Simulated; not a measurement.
# HoCu5, a composed functional: a self-consistent calculation at fixed positions

Program: an electronic-structure code (development build), plane waves with its own PAW datasets. The cell matches entry 1524288 of the Crystallography Open Database, at 1.048 times its volume per atom.

## Input

Lengths are in Å, energies in eV and positions fractional. Keys for the starting density, mixing and convergence are left out.

```yaml
crystal:
  lattice:
    - [5.038152, 0.0, 0.0]
    - [-2.519076, 4.363172, 0.0]
    - [0.0, 0.0, 4.079278]
  atoms:
    - { symbol: Ho, position: [0.0, 0.0, 0.0] }
    - { symbol: Cu, position: [0.3333, 0.6667, 0.0] }
    - { symbol: Cu, position: [0.6666, 0.3333, 0.0] }
    - { symbol: Cu, position: [0.5, 0.0, 0.5] }
    - { symbol: Cu, position: [0.5, 0.5, 0.5] }
    - { symbol: Cu, position: [0.0, 0.5, 0.5] }
kpoints:
  mp_grid: { grid: [4, 4, 5], shift: [0.0, 0.0, 0.0] }
magnetization:
  spin_polarized: false
scf:
  occupations: { method: gaussian, width: 0.252 }
  lower_state_search: "off"
hamiltonian:
  pseudopotentials: { kind: paw }
  xc: { exchange: pbe, correlation: vwn5 }
basis:
  ecutwfc: 420
```

## Result

- Free energy: -44683.3035 eV per cell, -7447.2173 eV per atom (its zero depends on the PAW datasets)
- Energy extrapolated to zero smearing: -44682.9175 eV per cell
- Valence electrons: 116
- k-points at the start of the run: 21
- Spin: not polarised

Electrons near each atom are the smooth valence density's integral over a sphere (radii in Å: Ho 1.40, Cu 1.40). The spheres may overlap, only waves up to 11 Å⁻¹ are summed, and the values aren't ionic charges.

| Atom | Electrons |
|---|---|
| Ho 1 | 19.05 |
| Cu 2 | 18.78 |
| Cu 3 | 18.78 |
| Cu 4 | 18.84 |
| Cu 5 | 18.84 |
| Cu 6 | 18.84 |

Long-wave Fourier components of the smooth valence density, as its integral over the cell times exp(-iG·r), in electrons:

| h k l | d, Å | Re | Im |
|---|---|---|---|
| 0 1 0 | 4.363 | -16.6 | 0.00 |
| 1 0 0 | 4.363 | -16.7 | -0.01 |
| 1 -1 0 | 4.363 | -16.7 | -0.01 |
| 0 0 1 | 4.079 | -0.12 | 0.00 |
| 0 1 1 | 2.980 | 13.6 | 0.00 |
| 0 1 -1 | 2.980 | 13.6 | 0.00 |
| 1 0 1 | 2.980 | 13.6 | 0.00 |
| 1 0 -1 | 2.980 | 13.6 | 0.00 |
| 1 -1 1 | 2.980 | 13.6 | 0.00 |
| 1 -1 -1 | 2.980 | 13.6 | 0.00 |
| 1 1 0 | 2.519 | 25.2 | 0.01 |
| 1 -2 0 | 2.519 | 25.2 | 0.01 |
| 2 -1 0 | 2.519 | 25.2 | 0.02 |
| 0 2 0 | 2.182 | 34.7 | 0.00 |

This state isn't known to be the ground state.
